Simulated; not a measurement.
# Cu4Pr2, r2SCAN +U: a self-consistent calculation at fixed positions

Program: an electronic-structure code (development build), plane waves with its own PAW datasets. The cell is a known structure type with other elements put in, at an estimated volume. It was generated, and needn't be a real material.

## Input

Lengths are in Å, energies in eV and positions fractional. Keys for the starting density, mixing and convergence are left out.

```yaml
crystal:
  lattice:
    - [-2.17790923, 3.49345836, 3.68560153]
    - [4.35581945, 0.0, 0.0]
    - [2.17790923, 3.49345836, -3.68560153]
  atoms:
    - { symbol: Cu, position: [0.2165, 0.1659, 0.8847], spin: 1.0 }
    - { symbol: Cu, position: [0.6153, 0.1659, 0.2835], spin: 1.0 }
    - { symbol: Cu, position: [0.7835, 0.8341, 0.1153], spin: 1.0 }
    - { symbol: Cu, position: [0.3847, 0.8341, 0.7165], spin: 1.0 }
    - { symbol: Pr, position: [0.7883, 0.5383, 0.7117], spin: 2.0 }
    - { symbol: Pr, position: [0.2117, 0.4617, 0.2883], spin: 2.0 }
kpoints:
  mp_grid: { grid: [4, 5, 4], shift: [0.0, 0.5, 0.0] }
magnetization:
  spin_polarized: true
scf:
  occupations: { method: fermi_dirac }
hamiltonian:
  pseudopotentials: { kind: paw }
  xc: r2scan
  hubbard:
    projectors: all-electron-ortho-atomic
    sites: [{ species: Pr, l: f, u_eff: 6.45 }]
basis:
  ecutwfc: 500
```

## Result

- Free energy: -40422.4960 eV per cell, -6737.0827 eV per atom (its zero depends on the PAW datasets)
- Energy extrapolated to zero smearing: -40422.4310 eV per cell
- Valence electrons: 102
- k-points at the start of the run: 27
- Spin: collinear
- Total spin moment of the cell: about 4.6 μB

Electrons near each atom are the smooth valence density's integral over a sphere (radii in Å: Cu 1.40, Pr 1.40). The spheres may overlap, only waves up to 11 Å⁻¹ are summed, and the values aren't ionic charges. The spin moments are the program's own, from other spheres that don't overlap.

| Atom | Electrons | Spin moment, μB |
|---|---|---|
| Cu 1 | 18.69 | 0.00 |
| Cu 2 | 18.69 | 0.00 |
| Cu 3 | 18.69 | 0.00 |
| Cu 4 | 18.69 | 0.00 |
| Pr 5 | 10.48 | 2.06 |
| Pr 6 | 10.48 | 2.06 |

Long-wave Fourier components of the smooth valence density, as its integral over the cell times exp(-iG·r), in electrons:

| h k l | d, Å | Re | Im |
|---|---|---|---|
| 0 0 1 | 5.071 | 14.1 | 0.00 |
| 1 0 0 | 5.071 | -14.1 | 0.00 |
| 1 -1 -1 | 3.750 | 18.0 | 0.00 |
| 0 1 0 | 3.750 | 18.0 | 0.00 |
| 1 0 -1 | 3.686 | -18.5 | 0.00 |
| 1 0 1 | 3.494 | 36.6 | 0.00 |
| 0 1 -1 | 2.610 | 18.9 | 0.00 |
| 1 1 0 | 2.610 | -18.9 | 0.00 |
| 1 -1 -2 | 2.610 | 18.8 | 0.00 |
| 2 -1 -1 | 2.610 | -18.8 | 0.00 |
| 0 1 2 | 2.556 | 30.2 | 0.00 |
| 1 1 1 | 2.556 | 30.1 | 0.00 |
| 1 -1 1 | 2.556 | 30.1 | 0.00 |
| 2 -1 0 | 2.556 | 30.2 | 0.00 |

This state isn't known to be the ground state. An open f shell has many self-consistent states, and a run often ends in a higher one.
